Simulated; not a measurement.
# F6ZnPd, LDA: a self-consistent calculation at fixed positions

Program: an electronic-structure code (development build), plane waves with its own PAW datasets. The cell is a known structure type with other elements put in, then strained and with its atoms displaced. It was generated, and needn't be a real material.

## Input

Lengths are in Å, energies in eV and positions fractional. Keys for the starting density, mixing and convergence are left out.

```yaml
crystal:
  lattice:
    - [2.502562, 4.30319, -0.002498]
    - [-2.474718, 4.287114, -0.006107]
    - [-0.006026, -2.867917, 4.487117]
  atoms:
    - { symbol: F, position: [0.22912, 0.638489, 0.778657] }
    - { symbol: F, position: [0.889477, 0.271759, 0.750018] }
    - { symbol: F, position: [0.595947, 0.922565, 0.766061] }
    - { symbol: F, position: [0.746401, 0.41105, 0.219656] }
    - { symbol: F, position: [0.0928, 0.78384, 0.239721] }
    - { symbol: F, position: [0.389385, 0.098925, 0.228188] }
    - { symbol: Zn, position: [0.498902, 0.508629, 0.500138] }
    - { symbol: Pd, position: [0.02367, 0.972653, 0.047343] }
kpoints:
  mp_grid: { grid: [5, 5, 4], shift: [0.5, 0.5, 0.0] }
magnetization:
  spin_polarized: false
scf:
  occupations: { method: fermi_dirac }
  lower_state_search: "off"
hamiltonian:
  pseudopotentials: { kind: paw }
  xc: lda
basis:
  ecutwfc: 420
```

## Result

- Free energy: -14845.2083 eV per cell, -1855.6510 eV per atom (its zero depends on the PAW datasets)
- Energy extrapolated to zero smearing: -14845.2055 eV per cell
- Valence electrons: 72
- k-points at the start of the run: 51
- Spin: not polarised

Electrons near each atom are the smooth valence density's integral over a sphere (radii in Å: F 0.96, Zn 1.40, Pd 1.40). The spheres may overlap, only waves up to 11 Å⁻¹ are summed, and the values aren't ionic charges.

| Atom | Electrons |
|---|---|
| F 1 | 6.72 |
| F 2 | 6.64 |
| F 3 | 6.64 |
| F 4 | 6.66 |
| F 5 | 7.21 |
| F 6 | 6.68 |
| Zn 7 | 11.53 |
| Pd 8 | 19.46 |

Long-wave Fourier components of the smooth valence density, as its integral over the cell times exp(-iG·r), in electrons:

| h k l | d, Å | Re | Im |
|---|---|---|---|
| 0 0 1 | 4.484 | 7.97 | -3.89 |
| 1 0 0 | 4.112 | 4.69 | -1.79 |
| 1 1 -1 | 4.094 | 4.80 | 5.16 |
| 0 1 0 | 4.088 | 5.58 | 3.34 |
| 1 0 -1 | 3.634 | 23.5 | 1.39 |
| 0 1 -1 | 3.623 | 22.0 | 6.09 |
| 1 1 0 | 3.617 | 24.5 | -1.43 |
| 1 0 1 | 2.654 | 14.2 | -4.54 |
| 1 1 -2 | 2.651 | 16.5 | 6.52 |
| 0 1 1 | 2.645 | 15.8 | -1.75 |
| 2 1 -1 | 2.489 | 5.38 | 1.55 |
| 1 -1 0 | 2.489 | 1.40 | -5.77 |
| 1 2 -1 | 2.475 | 1.11 | 7.23 |
| 1 0 -2 | 2.283 | -1.64 | 3.74 |

This state isn't known to be the ground state.
